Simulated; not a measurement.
# S3Cd2Sb4, PBE: a self-consistent calculation at fixed positions

Program: an electronic-structure code (development build), plane waves with its own PAW datasets. The cell is a known structure type with other elements put in, then strained and with its atoms displaced. It was generated, and needn't be a real material.

## Input

Lengths are in Å, energies in eV and positions fractional. Keys for the starting density, mixing and convergence are left out.

```yaml
crystal:
  lattice:
    - [-0.005909, 4.466247, 0.023821]
    - [8.476196, -2.243948, 0.022291]
    - [2.732932, -0.038339, -6.6672]
  atoms:
    - { symbol: S, position: [0.145377, 0.297583, 0.393926] }
    - { symbol: S, position: [0.853902, 0.721198, 0.591846] }
    - { symbol: S, position: [0.011404, 0.989065, 0.995251] }
    - { symbol: Cd, position: [0.331524, 0.660446, 0.974262] }
    - { symbol: Cd, position: [0.674096, 0.31814, 0.037583] }
    - { symbol: Sb, position: [0.199896, 0.394561, 0.811385] }
    - { symbol: Sb, position: [0.766058, 0.586678, 0.192302] }
    - { symbol: Sb, position: [0.517364, 0.999579, 0.67926] }
    - { symbol: Sb, position: [0.496468, 0.985578, 0.341411] }
kpoints:
  mp_grid: { grid: [4, 3, 3], shift: [0.0, 0.5, 0.0] }
magnetization:
  spin_polarized: false
scf:
  occupations: { method: fermi_dirac }
  lower_state_search: "off"
hamiltonian:
  pseudopotentials: { kind: paw }
  xc: pbe
basis:
  ecutwfc: 420
```

## Result

- Free energy: -45148.0437 eV per cell, -5016.4493 eV per atom (its zero depends on the PAW datasets)
- Energy extrapolated to zero smearing: -45147.9405 eV per cell
- Valence electrons: 118
- k-points at the start of the run: 19
- Spin: not polarised

Electrons near each atom are the smooth valence density's integral over a sphere (radii in Å: S 1.32, Cd 1.40, Sb 1.40). The spheres may overlap, only waves up to 11 Å⁻¹ are summed, and the values aren't ionic charges.

| Atom | Electrons |
|---|---|
| S 1 | 4.95 |
| S 2 | 4.94 |
| S 3 | 4.99 |
| Cd 4 | 18.86 |
| Cd 5 | 18.83 |
| Sb 6 | 12.97 |
| Sb 7 | 13.00 |
| Sb 8 | 13.01 |
| Sb 9 | 13.01 |

Long-wave Fourier components of the smooth valence density, as its integral over the cell times exp(-iG·r), in electrons:

| h k l | d, Å | Re | Im |
|---|---|---|---|
| 0 1 0 | 7.853 | -10.1 | -0.73 |
| 0 0 1 | 6.678 | 29.3 | -0.81 |
| 0 1 1 | 6.413 | -27.5 | 0.35 |
| 0 1 -1 | 4.345 | -29.5 | -4.09 |
| 1 0 0 | 4.298 | -24.0 | 1.46 |
| 1 -1 0 | 4.294 | -22.2 | 3.67 |
| 0 2 1 | 4.130 | -25.3 | -3.02 |
| 0 2 0 | 3.927 | 8.85 | 1.87 |
| 1 -1 -1 | 3.813 | 16.6 | 0.81 |
| 1 0 1 | 3.776 | 17.1 | 1.00 |
| 0 1 2 | 3.598 | -5.61 | 2.40 |
| 1 0 -1 | 3.471 | -21.3 | -2.35 |
| 1 -1 1 | 3.439 | -22.4 | 0.20 |
| 1 1 0 | 3.400 | -6.83 | -0.66 |

This state isn't known to be the ground state.
